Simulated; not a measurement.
# SmBa2SbO6, revPBE: a self-consistent calculation at fixed positions

Program: an electronic-structure code (development build), plane waves with its own PAW datasets. The cell is a slab in vacuum. It was generated, and needn't be a real material.

## Input

Lengths are in Å, energies in eV and positions fractional. Keys for the starting density, mixing and convergence are left out.

```yaml
crystal:
  lattice:
    - [5.995201, 0.0, 0.0]
    - [3.016728, 5.215622, 0.0]
    - [0.0, 0.0, 20.73297256]
  atoms:
    - { symbol: Sm, position: [0.621048, 0.634793, 0.47507436] }
    - { symbol: Ba, position: [0.272458, 0.310259, 0.41389052] }
    - { symbol: Ba, position: [0.967832, 0.965875, 0.5352037] }
    - { symbol: Sb, position: [0.285289, 0.322112, 0.59002502] }
    - { symbol: O, position: [0.262548, 0.790867, 0.40997498] }
    - { symbol: O, position: [0.450087, 0.453702, 0.5386846] }
    - { symbol: O, position: [0.97725, 0.455622, 0.54016252] }
    - { symbol: O, position: [0.814214, 0.808591, 0.41195988] }
    - { symbol: O, position: [0.822543, 0.273825, 0.41236584] }
    - { symbol: O, position: [0.455375, 0.974638, 0.5353833] }
kpoints:
  mp_grid: { grid: [4, 4, 1], shift: [0.5, 0.5, 0.0] }
magnetization:
  spin_polarized: false
scf:
  occupations: { method: gaussian, width: 0.0229 }
  lower_state_search: "off"
hamiltonian:
  pseudopotentials: { kind: paw }
  xc: revpbe
efield:
  axis: 3
  dipole_correction: true
basis:
  ecutwfc: 420
```

## Result

- Free energy: -30067.6223 eV per cell, -3006.7622 eV per atom (its zero depends on the PAW datasets)
- Energy extrapolated to zero smearing: -30067.6206 eV per cell
- Valence electrons: 87
- k-points at the start of the run: 8
- Spin: not polarised

Electrons near each atom are the smooth valence density's integral over a sphere (radii in Å: Sm 1.40, Ba 1.40, Sb 1.40, O 0.95). The spheres may overlap, only waves up to 11 Å⁻¹ are summed, and the values aren't ionic charges.

| Atom | Electrons |
|---|---|
| Sm 1 | 13.92 |
| Ba 2 | 7.32 |
| Ba 3 | 7.34 |
| Sb 4 | 13.62 |
| O 5 | 5.42 |
| O 6 | 5.75 |
| O 7 | 5.72 |
| O 8 | 5.41 |
| O 9 | 5.43 |
| O 10 | 5.64 |

Long-wave Fourier components of the smooth valence density, as its integral over the cell times exp(-iG·r), in electrons:

| h k l | d, Å | Re | Im |
|---|---|---|---|
| 0 0 1 | 20.733 | -78.5 | -2.77 |
| 0 0 2 | 10.367 | 56.1 | 3.85 |
| 0 0 3 | 6.911 | -27.7 | -2.25 |
| 0 1 0 | 5.216 | -12.2 | -3.21 |
| 1 1 0 | 5.206 | -9.21 | -1.76 |
| 1 0 0 | 5.190 | -7.15 | -6.08 |
| 0 0 4 | 5.183 | 2.27 | -1.86 |
| 0 1 1 | 5.058 | 18.4 | -0.30 |
| 0 1 -1 | 5.058 | 3.91 | 3.34 |
| 1 1 1 | 5.049 | 2.63 | -2.27 |
| 1 1 -1 | 5.049 | 12.9 | 8.45 |
| 1 0 1 | 5.034 | 14.2 | 2.42 |
| 1 0 -1 | 5.034 | 0.07 | 5.56 |
| 0 1 2 | 4.659 | -20.9 | 5.47 |

This state isn't known to be the ground state.
